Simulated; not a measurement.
# MoCuSr2O6, r2SCAN: a self-consistent calculation at fixed positions

Program: an electronic-structure code (development build), plane waves with its own PAW datasets. The cell is disordered. It was generated, and needn't be a real material.

## Input

Lengths are in Å, energies in eV and positions fractional. Keys for the starting density, mixing and convergence are left out.

```yaml
crystal:
  lattice:
    - [5.268189, 0.208081, -0.273732]
    - [0.049055, 5.266808, 0.001579]
    - [-0.353091, 0.08019, 4.784677]
  atoms:
    - { symbol: Mo, position: [0.625358, 0.683218, 0.400173] }
    - { symbol: Cu, position: [0.979294, 0.862843, 0.004903] }
    - { symbol: Sr, position: [0.912808, 0.170001, 0.490641] }
    - { symbol: Sr, position: [0.390671, 0.27399, 0.977829] }
    - { symbol: O, position: [0.280783, 0.944302, 0.312823] }
    - { symbol: O, position: [0.457456, 0.312889, 0.486558] }
    - { symbol: O, position: [0.651685, 0.651363, 0.93155] }
    - { symbol: O, position: [0.325142, 0.741811, 0.862067] }
    - { symbol: O, position: [0.919213, 0.302082, 0.989429] }
    - { symbol: O, position: [0.026201, 0.711472, 0.606698] }
kpoints:
  mp_grid: { grid: [4, 4, 4], shift: [0.0, 0.0, 0.5] }
magnetization:
  spin_polarized: false
scf:
  occupations: { method: fermi_dirac }
  lower_state_search: "off"
hamiltonian:
  pseudopotentials: { kind: paw }
  xc: r2scan
basis:
  ecutwfc: 500
```

## Result

- Free energy: -22113.6617 eV per cell, -2211.3662 eV per atom (its zero depends on the PAW datasets)
- Energy extrapolated to zero smearing: -22113.5746 eV per cell
- Valence electrons: 89
- k-points at the start of the run: 32
- Spin: not polarised

Electrons near each atom are the smooth valence density's integral over a sphere (radii in Å: Mo 1.40, Cu 1.40, Sr 1.40, O 0.95). The spheres may overlap, only waves up to 11 Å⁻¹ are summed, and the values aren't ionic charges.

| Atom | Electrons |
|---|---|
| Mo 1 | 12.18 |
| Cu 2 | 18.57 |
| Sr 3 | 8.21 |
| Sr 4 | 8.19 |
| O 5 | 5.55 |
| O 6 | 5.59 |
| O 7 | 5.51 |
| O 8 | 5.47 |
| O 9 | 5.57 |
| O 10 | 5.51 |

Long-wave Fourier components of the smooth valence density, as the integral over the cell of the density times exp(-iG·r), in electrons:

| h k l | d, Å | Re | Im |
|---|---|---|---|
| 0 1 0 | 5.259 | 5.56 | 15.9 |
| 1 0 0 | 5.231 | 8.09 | 3.66 |
| 0 0 1 | 4.760 | 10.3 | -1.63 |
| 1 1 0 | 3.808 | 12.4 | 0.16 |
| 1 0 -1 | 3.764 | 11.3 | -6.88 |
| 1 -1 0 | 3.618 | 19.4 | -12.3 |
| 0 1 1 | 3.570 | 5.02 | 1.92 |
| 0 1 -1 | 3.490 | 7.38 | 11.5 |
| 1 0 1 | 3.320 | 14.6 | 1.77 |
| 1 1 -1 | 3.088 | 13.0 | 6.27 |
| 1 -1 -1 | 3.034 | 7.64 | -2.42 |
| 1 1 1 | 2.870 | -1.95 | 10.4 |
| 1 -1 1 | 2.748 | 5.01 | -10.5 |
| 0 2 0 | 2.630 | -24.1 | 8.64 |

This state isn't known to be the ground state.
